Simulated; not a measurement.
# Sr2Ni2O4, r2SCAN: a self-consistent calculation at fixed positions

Program: an electronic-structure code (development build), plane waves with its own PAW datasets. The cell is strained, with displaced atoms. It was generated, and needn't be a real material.

## Input

Lengths are in Å, energies in eV and positions fractional. Keys for the starting density, mixing and convergence are left out.

```yaml
crystal:
  lattice:
    - [3.640304, 0.037515, 0.024679]
    - [1.734447, -8.471167, 0.196584]
    - [-0.02698, 0.08817, -4.029662]
  atoms:
    - { symbol: Sr, position: [0.348314, 0.347709, 0.756455] }
    - { symbol: Sr, position: [0.691547, 0.666358, 0.24449] }
    - { symbol: Ni, position: [0.095222, 0.873234, 0.716931] }
    - { symbol: Ni, position: [0.946019, 0.115071, 0.281665] }
    - { symbol: O, position: [0.869862, 0.125621, 0.735116] }
    - { symbol: O, position: [0.012451, 0.895893, 0.241644] }
    - { symbol: O, position: [0.180745, 0.645736, 0.698644] }
    - { symbol: O, position: [0.834307, 0.364112, 0.251816] }
kpoints:
  mp_grid: { grid: [5, 2, 5], shift: [0.0, 0.0, 0.0] }
magnetization:
  spin_polarized: false
scf:
  occupations: { method: fermi_dirac }
  lower_state_search: "off"
hamiltonian:
  pseudopotentials: { kind: paw }
  xc: r2scan
basis:
  ecutwfc: 500
```

## Result

- Free energy: -21079.2028 eV per cell, -2634.9003 eV per atom (its zero depends on the PAW datasets)
- Energy extrapolated to zero smearing: -21079.1519 eV per cell
- Valence electrons: 80
- k-points at the start of the run: 26
- Spin: not polarised

Electrons near each atom are the smooth valence density's integral over a sphere (radii in Å: Sr 1.40, Ni 1.38, O 0.95). The spheres may overlap, only waves up to 11 Å⁻¹ are summed, and the values aren't ionic charges.

| Atom | Electrons |
|---|---|
| Sr 1 | 8.05 |
| Sr 2 | 8.06 |
| Ni 3 | 17.65 |
| Ni 4 | 17.86 |
| O 5 | 5.63 |
| O 6 | 5.66 |
| O 7 | 5.64 |
| O 8 | 5.60 |

Long-wave Fourier components of the smooth valence density, as its integral over the cell times exp(-iG·r), in electrons:

| h k l | d, Å | Re | Im |
|---|---|---|---|
| 0 1 0 | 8.482 | 16.8 | 0.94 |
| 0 2 0 | 4.241 | -4.60 | 0.59 |
| 0 0 1 | 4.027 | -7.65 | -0.28 |
| 0 1 -1 | 3.701 | 7.59 | 0.17 |
| 0 1 1 | 3.577 | -14.8 | -2.17 |
| 1 0 0 | 3.574 | 33.2 | 0.35 |
| 1 1 0 | 3.543 | 35.0 | 0.87 |
| 1 -1 0 | 3.090 | 12.6 | -0.64 |
| 1 2 0 | 3.032 | 18.5 | -0.62 |
| 0 2 -1 | 2.986 | 17.2 | 4.84 |
| 0 2 1 | 2.858 | -16.8 | -1.02 |
| 0 3 0 | 2.828 | -5.52 | -2.80 |
| 1 1 -1 | 2.691 | 13.6 | -3.58 |
| 1 0 -1 | 2.679 | -27.5 | 5.62 |

This state isn't known to be the ground state.
